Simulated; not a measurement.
# Ge2Cd2As4, r2SCAN +U: a self-consistent calculation at fixed positions

Program: an electronic-structure code (development build), plane waves with its own PAW datasets. The cell is a known structure type with other elements put in, at an estimated volume. It was generated, and needn't be a real material.

## Input

Lengths are in Å, energies in eV and positions fractional. Keys for the starting density, mixing and convergence are left out.

```yaml
crystal:
  lattice:
    - [0.0, 5.823766, 0.0]
    - [5.823766, 0.0, 0.0]
    - [2.911883, 2.911883, -5.462952]
  atoms:
    - { symbol: Ge, position: [0.5, 0.5, 0.0] }
    - { symbol: Ge, position: [0.25, 0.75, 0.5] }
    - { symbol: Cd, position: [0.0, 0.0, 0.0] }
    - { symbol: Cd, position: [0.75, 0.25, 0.5] }
    - { symbol: As, position: [0.375, 0.4089, 0.75] }
    - { symbol: As, position: [0.5911, 0.125, 0.25] }
    - { symbol: As, position: [0.875, 0.8411, 0.75] }
    - { symbol: As, position: [0.1589, 0.625, 0.25] }
kpoints:
  mp_grid: { grid: [4, 4, 4], shift: [0.0, 0.0, 0.0] }
magnetization:
  spin_polarized: false
scf:
  occupations: { method: fermi_dirac }
  lower_state_search: "off"
hamiltonian:
  pseudopotentials: { kind: paw }
  xc: r2scan
  hubbard:
    projectors: all-electron-ortho-atomic
    sites: [{ species: Cd, l: d, u_eff: 8.25 }]
basis:
  ecutwfc: 500
```

## Result

- Free energy: -44601.0830 eV per cell, -5575.1354 eV per atom (its zero depends on the PAW datasets)
- Energy extrapolated to zero smearing: -44601.0826 eV per cell
- Valence electrons: 128
- k-points at the start of the run: 13
- Spin: not polarised

Electrons near each atom are the smooth valence density's integral over a sphere (radii in Å: Ge 1.40, Cd 1.40, As 1.40). The spheres may overlap, only waves up to 11 Å⁻¹ are summed, and the values aren't ionic charges.

| Atom | Electrons |
|---|---|
| Ge 1 | 13.21 |
| Ge 2 | 13.21 |
| Cd 3 | 18.86 |
| Cd 4 | 18.86 |
| As 5 | 14.30 |
| As 6 | 14.30 |
| As 7 | 14.30 |
| As 8 | 14.30 |

Eigenvalues of the Hubbard occupation matrices (for one spin):

- Cd 3 4d: 1.00 1.00 1.00 1.00 1.00
- Cd 4 4d: 1.00 1.00 1.00 1.00 1.00

Long-wave Fourier components of the smooth valence density, as its integral over the cell times exp(-iG·r), in electrons:

| h k l | d, Å | Re | Im |
|---|---|---|---|
| 0 1 0 | 5.139 | 1.35 | -1.35 |
| 0 1 1 | 5.139 | 1.35 | 1.35 |
| 1 0 0 | 5.139 | 1.35 | 1.35 |
| 1 0 1 | 5.139 | 1.35 | -1.35 |
| 1 1 0 | 3.288 | 48.8 | 41.8 |
| 1 1 2 | 3.288 | 48.8 | -41.8 |
| 1 -1 1 | 3.288 | 48.8 | 41.8 |
| 1 -1 -1 | 3.288 | 48.8 | -41.8 |
| 0 1 2 | 3.088 | 7.09 | -7.09 |
| 0 1 -1 | 3.088 | 7.09 | 7.09 |
| 1 0 2 | 3.088 | 7.09 | 7.09 |
| 1 0 -1 | 3.088 | 7.09 | -7.09 |
| 0 2 1 | 2.912 | 7.56 | 0.00 |
| 2 0 1 | 2.912 | 7.56 | 0.00 |

This state isn't known to be the ground state.
